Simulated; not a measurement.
# LuBr2Rb, r2SCAN: a self-consistent calculation at fixed positions

Program: an electronic-structure code (development build), plane waves with its own PAW datasets. The cell is a known structure type with other elements put in, then strained and with its atoms displaced. It was generated, and needn't be a real material.

## Input

Lengths are in Å, energies in eV and positions fractional. Keys for the starting density, mixing and convergence are left out.

```yaml
crystal:
  lattice:
    - [2.074692, 3.544904, -0.105505]
    - [-2.051975, 3.531788, -0.018383]
    - [-0.173754, -2.495333, 8.296433]
  atoms:
    - { symbol: Lu, position: [0.487246, 0.50909, 0.516472] }
    - { symbol: Br, position: [0.235282, 0.214283, 0.691411] }
    - { symbol: Br, position: [0.758628, 0.745946, 0.308331] }
    - { symbol: Rb, position: [0.969936, 0.030116, 0.992034] }
kpoints:
  mp_grid: { grid: [5, 5, 3], shift: [0.0, 0.0, 0.5] }
magnetization:
  spin_polarized: false
scf:
  occupations: { method: fermi_dirac }
  lower_state_search: "off"
hamiltonian:
  pseudopotentials: { kind: paw }
  xc: r2scan
basis:
  ecutwfc: 500
```

## Result

- Free energy: -23611.7913 eV per cell, -5902.9478 eV per atom (its zero depends on the PAW datasets)
- Energy extrapolated to zero smearing: -23611.7471 eV per cell
- Valence electrons: 48
- k-points at the start of the run: 38
- Spin: not polarised

Electrons near each atom are the smooth valence density's integral over a sphere (radii in Å: Lu 1.40, Br 1.40, Rb 1.40). The spheres may overlap, only waves up to 11 Å⁻¹ are summed, and the values aren't ionic charges.

| Atom | Electrons |
|---|---|
| Lu 1 | 22.92 |
| Br 2 | 6.24 |
| Br 3 | 6.16 |
| Rb 4 | 7.48 |

Long-wave Fourier components of the smooth valence density, as its integral over the cell times exp(-iG·r), in electrons:

| h k l | d, Å | Re | Im |
|---|---|---|---|
| 0 0 1 | 8.246 | -19.9 | 2.83 |
| 0 0 2 | 4.123 | 18.6 | -3.56 |
| 0 1 0 | 3.527 | -13.1 | 0.29 |
| 1 1 -1 | 3.518 | -12.2 | -2.46 |
| 1 0 0 | 3.508 | -13.2 | -0.50 |
| 1 0 -1 | 3.480 | 16.2 | 3.98 |
| 0 1 -1 | 3.400 | 16.3 | -1.12 |
| 1 1 0 | 3.370 | 16.3 | -0.59 |
| 1 1 -2 | 3.116 | 26.5 | 4.33 |
| 0 1 1 | 3.107 | 27.0 | -2.77 |
| 1 0 1 | 3.024 | 26.5 | 0.67 |
| 1 0 -2 | 2.971 | -8.88 | -4.43 |
| 0 1 -2 | 2.862 | -9.73 | -3.19 |
| 1 1 1 | 2.832 | -10.1 | 1.89 |

This state isn't known to be the ground state.
